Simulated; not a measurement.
# Sb2YbMg2, PBE: a self-consistent calculation at fixed positions

Program: an electronic-structure code (development build), plane waves with its own PAW datasets. The cell matches entry 7222677 of the Crystallography Open Database, at 0.984 times its volume per atom.

## Input

Lengths are in Å, energies in eV and positions fractional. Keys for the starting density, mixing and convergence are left out.

```yaml
crystal:
  lattice:
    - [4.624777, 0.0, 0.0]
    - [-2.312388, 4.005176, 0.0]
    - [0.0, 0.0, 7.4991]
  atoms:
    - { symbol: Sb, position: [0.6667, 0.3333, 0.24529] }
    - { symbol: Sb, position: [0.3333, 0.6667, 0.75471] }
    - { symbol: Yb, position: [0.0, 0.0, 0.0] }
    - { symbol: Mg, position: [0.6667, 0.3333, 0.6317] }
    - { symbol: Mg, position: [0.3333, 0.6667, 0.3683] }
kpoints:
  mp_grid: { grid: [5, 5, 3], shift: [0.0, 0.0, 0.0] }
magnetization:
  spin_polarized: false
scf:
  occupations: { method: fermi_dirac }
  lower_state_search: "off"
hamiltonian:
  pseudopotentials: { kind: paw }
  xc: pbe
basis:
  ecutwfc: 420
```

## Result

- Free energy: -30614.9850 eV per cell, -6122.9970 eV per atom (its zero depends on the PAW datasets)
- Energy extrapolated to zero smearing: -30614.9426 eV per cell
- Valence electrons: 74
- k-points at the start of the run: 24
- Spin: not polarised

Electrons near each atom are the smooth valence density's integral over a sphere (radii in Å: Sb 1.40, Yb 1.40, Mg 1.40). The spheres may overlap, only waves up to 11 Å⁻¹ are summed, and the values aren't ionic charges.

| Atom | Electrons |
|---|---|
| Sb 1 | 13.29 |
| Sb 2 | 13.29 |
| Yb 3 | 21.99 |
| Mg 4 | 8.92 |
| Mg 5 | 8.92 |

Long-wave Fourier components of the smooth valence density, as its integral over the cell times exp(-iG·r), in electrons:

| h k l | d, Å | Re | Im |
|---|---|---|---|
| 0 0 1 | 7.499 | 10.5 | 0.00 |
| 0 0 2 | 3.750 | -3.96 | 0.00 |
| 1 0 1 | 3.533 | 30.6 | 0.00 |
| 1 0 -1 | 3.533 | 14.8 | 0.00 |
| 0 1 1 | 3.533 | 14.8 | 0.00 |
| 0 1 -1 | 3.533 | 30.6 | 0.00 |
| 1 -1 1 | 3.533 | 14.8 | 0.00 |
| 1 -1 -1 | 3.533 | 30.6 | 0.00 |
| 0 1 2 | 2.737 | 11.8 | 0.00 |
| 0 1 -2 | 2.737 | 36.8 | 0.00 |
| 1 0 2 | 2.737 | 36.8 | 0.00 |
| 1 0 -2 | 2.737 | 11.8 | 0.00 |
| 1 -1 2 | 2.737 | 11.8 | 0.00 |
| 1 -1 -2 | 2.737 | 36.8 | 0.00 |

This state isn't known to be the ground state.
